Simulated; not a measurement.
# InSnCd2S8Li4, r2SCAN: a self-consistent calculation at fixed positions

Program: an electronic-structure code (development build), plane waves with its own PAW datasets. The cell is a crystal's, with a point defect. It was generated, and needn't be a real material.

## Input

Lengths are in Å, energies in eV and positions fractional. Keys for the starting density, mixing and convergence are left out.

```yaml
crystal:
  lattice:
    - [7.971528, -0.044386, -0.273013]
    - [-0.038879, 6.898912, -0.045728]
    - [-0.222673, -0.042579, 6.567978]
  atoms:
    - { symbol: In, position: [0.500795, 0.168782, 0.803331] }
    - { symbol: Sn, position: [0.999565, 0.829825, 0.314633] }
    - { symbol: Cd, position: [0.505941, 0.837576, 0.298527] }
    - { symbol: Cd, position: [0.002917, 0.165414, 0.801535] }
    - { symbol: S, position: [0.499541, 0.194904, 0.19166] }
    - { symbol: S, position: [0.002968, 0.823933, 0.667966] }
    - { symbol: S, position: [0.504786, 0.843785, 0.700169] }
    - { symbol: S, position: [0.999883, 0.153387, 0.185588] }
    - { symbol: S, position: [0.267473, 0.334064, 0.675599] }
    - { symbol: S, position: [0.241435, 0.670969, 0.180706] }
    - { symbol: S, position: [0.736417, 0.338726, 0.673063] }
    - { symbol: S, position: [0.761224, 0.665266, 0.185486] }
    - { symbol: Li, position: [0.251712, 0.331787, 0.292469] }
    - { symbol: Li, position: [0.248765, 0.66017, 0.810768] }
    - { symbol: Li, position: [0.759544, 0.338934, 0.311449] }
    - { symbol: Li, position: [0.746136, 0.668708, 0.810954] }
kpoints:
  mp_grid: { grid: [3, 3, 3], shift: [0.5, 0.5, 0.5] }
magnetization:
  spin_polarized: false
scf:
  occupations: { method: fermi_dirac }
  lower_state_search: "off"
hamiltonian:
  pseudopotentials: { kind: paw }
  xc: r2scan
basis:
  ecutwfc: 500
```

## Result

- Free energy: -36268.6234 eV per cell, -2266.7890 eV per atom (its zero depends on the PAW datasets)
- Energy extrapolated to zero smearing: -36268.5141 eV per cell
- Valence electrons: 127
- k-points at the start of the run: 14
- Spin: not polarised

Electrons near each atom are the smooth valence density's integral over a sphere (radii in Å: In 1.40, Sn 1.40, Cd 1.40, S 1.32, Li 1.40). The spheres may overlap, only waves up to 11 Å⁻¹ are summed, and the values aren't ionic charges.

| Atom | Electrons |
|---|---|
| In 1 | 11.68 |
| Sn 2 | 12.45 |
| Cd 3 | 18.72 |
| Cd 4 | 18.73 |
| S 5 | 5.31 |
| S 6 | 5.44 |
| S 7 | 5.38 |
| S 8 | 5.39 |
| S 9 | 5.40 |
| S 10 | 5.39 |
| S 11 | 5.36 |
| S 12 | 5.45 |
| Li 13 | 2.89 |
| Li 14 | 2.82 |
| Li 15 | 2.90 |
| Li 16 | 2.83 |

Long-wave Fourier components of the smooth valence density, as its integral over the cell times exp(-iG·r), in electrons:

| h k l | d, Å | Re | Im |
|---|---|---|---|
| 1 0 0 | 7.957 | 0.49 | 0.49 |
| 0 1 0 | 6.898 | 24.4 | 0.47 |
| 0 0 1 | 6.556 | -1.28 | -1.01 |
| 1 -1 0 | 5.243 | 1.63 | 8.51 |
| 1 0 -1 | 5.238 | 1.88 | -11.5 |
| 1 1 0 | 5.182 | -0.26 | -8.50 |
| 1 0 1 | 4.899 | 3.46 | 9.95 |
| 0 1 -1 | 4.785 | -36.6 | -12.0 |
| 0 1 1 | 4.720 | 35.8 | -12.3 |
| 1 1 -1 | 4.178 | 0.55 | -8.03 |
| 1 -1 -1 | 4.165 | 2.18 | -3.84 |
| 1 -1 1 | 4.027 | 1.00 | 7.72 |
| 2 0 0 | 3.979 | 41.5 | -1.65 |
| 1 1 1 | 3.961 | 2.50 | 4.60 |

This state isn't known to be the ground state.
